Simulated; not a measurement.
# SmSb3, PBE +U: a self-consistent calculation at fixed positions

Program: an electronic-structure code (development build), plane waves with its own PAW datasets. The cell is a known structure type with other elements put in, then strained and with its atoms displaced. It was generated, and needn't be a real material.

## Input

Lengths are in Å, energies in eV and positions fractional. Keys for the starting density, mixing and convergence are left out.

```yaml
crystal:
  lattice:
    - [4.883185, -0.032587, 0.055547]
    - [-0.032587, 4.885412, -0.0061]
    - [0.055547, -0.0061, 4.824101]
  atoms:
    - { symbol: Sm, position: [0.93934, 0.945106, 0.030026] }
    - { symbol: Sb, position: [0.956867, 0.509601, 0.560922] }
    - { symbol: Sb, position: [0.482591, 0.055619, 0.468118] }
    - { symbol: Sb, position: [0.535719, 0.574624, 0.964393] }
kpoints:
  mp_grid: { grid: [4, 4, 4], shift: [0.0, 0.5, 0.0] }
magnetization:
  spin_polarized: false
scf:
  occupations: { method: fermi_dirac }
hamiltonian:
  pseudopotentials: { kind: paw }
  xc: pbe
  hubbard:
    projectors: all-electron-ortho-atomic
    sites: [{ species: Sm, l: f, u_eff: 6.24 }]
basis:
  ecutwfc: 420
```

## Result

- Free energy: -27692.5778 eV per cell, -6923.1444 eV per atom (its zero depends on the PAW datasets)
- Energy extrapolated to zero smearing: -27692.5378 eV per cell
- Valence electrons: 61
- k-points at the start of the run: 32
- Spin: not polarised

Electrons near each atom are the smooth valence density's integral over a sphere (radii in Å: Sm 1.40, Sb 1.40). The spheres may overlap, only waves up to 11 Å⁻¹ are summed, and the values aren't ionic charges.

| Atom | Electrons |
|---|---|
| Sm 1 | 13.92 |
| Sb 2 | 13.07 |
| Sb 3 | 13.00 |
| Sb 4 | 13.16 |

Eigenvalues of the Hubbard occupation matrices (for one spin):

- Sm 1 4f: 0.00 0.00 0.01 0.01 0.96 0.98 0.99

Long-wave Fourier components of the smooth valence density, as its integral over the cell times exp(-iG·r), in electrons:

| h k l | d, Å | Re | Im |
|---|---|---|---|
| 0 1 0 | 4.885 | 0.20 | 6.23 |
| 1 0 0 | 4.882 | -0.63 | 9.14 |
| 0 0 1 | 4.823 | 0.92 | 2.40 |
| 1 -1 0 | 3.476 | 1.34 | -4.85 |
| 1 0 1 | 3.471 | -0.56 | 6.07 |
| 0 1 -1 | 3.436 | 1.81 | 19.6 |
| 1 1 0 | 3.430 | -4.37 | 0.62 |
| 0 1 1 | 3.428 | -0.68 | 1.22 |
| 1 0 -1 | 3.393 | 1.26 | 2.69 |
| 1 -1 1 | 2.844 | 31.0 | 7.28 |
| 1 1 1 | 2.815 | 31.0 | -1.31 |
| 1 -1 -1 | 2.796 | 30.7 | 9.57 |
| 1 1 -1 | 2.777 | 24.2 | 0.98 |
| 0 2 0 | 2.442 | 22.5 | -7.03 |

This state isn't known to be the ground state.
